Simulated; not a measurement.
# O2Sr2Ti4, a composed functional: a self-consistent calculation at fixed positions

Program: an electronic-structure code (development build), plane waves with its own PAW datasets. The cell is a known structure type with other elements put in, then strained and with its atoms displaced. It was generated, and needn't be a real material.

## Input

Lengths are in Å, energies in eV and positions fractional. Keys for the starting density, mixing and convergence are left out.

```yaml
crystal:
  lattice:
    - [2.694334, 4.418214, 0.035157]
    - [2.700597, -4.421933, -0.120904]
    - [0.108237, -0.116983, -6.493903]
  atoms:
    - { symbol: O, position: [0.748571, 0.238051, 0.992425] }
    - { symbol: O, position: [0.232251, 0.756744, 0.009222] }
    - { symbol: Sr, position: [0.017882, 0.002653, 0.494848] }
    - { symbol: Ti, position: [0.336231, 0.66254, 0.740358] }
    - { symbol: Ti, position: [0.660218, 0.334224, 0.744708] }
    - { symbol: Ti, position: [0.664245, 0.353792, 0.261561] }
    - { symbol: Ti, position: [0.345117, 0.666519, 0.252] }
    - { symbol: Sr, position: [0.987245, 0.009596, 0.005653] }
kpoints:
  mp_grid: { grid: [2, 2, 2], shift: [0, 0, 0] }
magnetization:
  spin_polarized: false
scf:
  occupations: { method: fermi_dirac }
hamiltonian:
  pseudopotentials: { kind: paw }
  xc:
    exchange: pbe
    correlation: pbe
    exx: { coeff: 0.213, omega: 0.33 }
basis:
  ecutwfc: 420
```

## Result

The hybrid ran on the mesh above. Its free energy and density were then corrected to a 4×4×3 mesh, by adding the change that a PBE run showed between the two meshes.

- Free energy: -18222.4497 eV per cell, -2277.8062 eV per atom (its zero depends on the PAW datasets)
- Valence electrons: 80
- k-points at the start of the run: 8
- Spin: not polarised

Electrons near each atom are the smooth valence density's integral over a sphere (radii in Å: O 0.95, Sr 1.40, Ti 1.40). The spheres may overlap, only waves up to 11 Å⁻¹ are summed, and the values aren't ionic charges.

| Atom | Electrons |
|---|---|
| O 1 | 5.86 |
| O 2 | 5.81 |
| Sr 3 | 8.19 |
| Ti 4 | 10.79 |
| Ti 5 | 11.21 |
| Ti 6 | 10.80 |
| Ti 7 | 11.20 |
| Sr 8 | 8.46 |

Long-wave Fourier components of the smooth valence density, as its integral over the cell times exp(-iG·r), in electrons:

| h k l | d, Å | Re | Im |
|---|---|---|---|
| 0 0 1 | 6.488 | 9.29 | -0.61 |
| 0 1 0 | 4.604 | -5.85 | 0.04 |
| 1 0 0 | 4.602 | -5.89 | 0.01 |
| 1 -1 0 | 4.418 | -12.9 | -0.40 |
| 0 1 1 | 3.840 | 2.78 | 0.25 |
| 1 0 1 | 3.770 | 1.20 | 0.71 |
| 1 0 -1 | 3.737 | 1.61 | 1.13 |
| 1 -1 -1 | 3.714 | -8.94 | 2.54 |
| 0 1 -1 | 3.675 | 0.24 | -0.34 |
| 1 -1 1 | 3.593 | -9.24 | -0.15 |
| 0 0 2 | 3.244 | -11.0 | -0.26 |
| 0 1 2 | 2.712 | 24.7 | -0.79 |
| 1 1 0 | 2.696 | 42.6 | -0.73 |
| 1 0 2 | 2.663 | 20.4 | -0.21 |

This state isn't known to be the ground state.
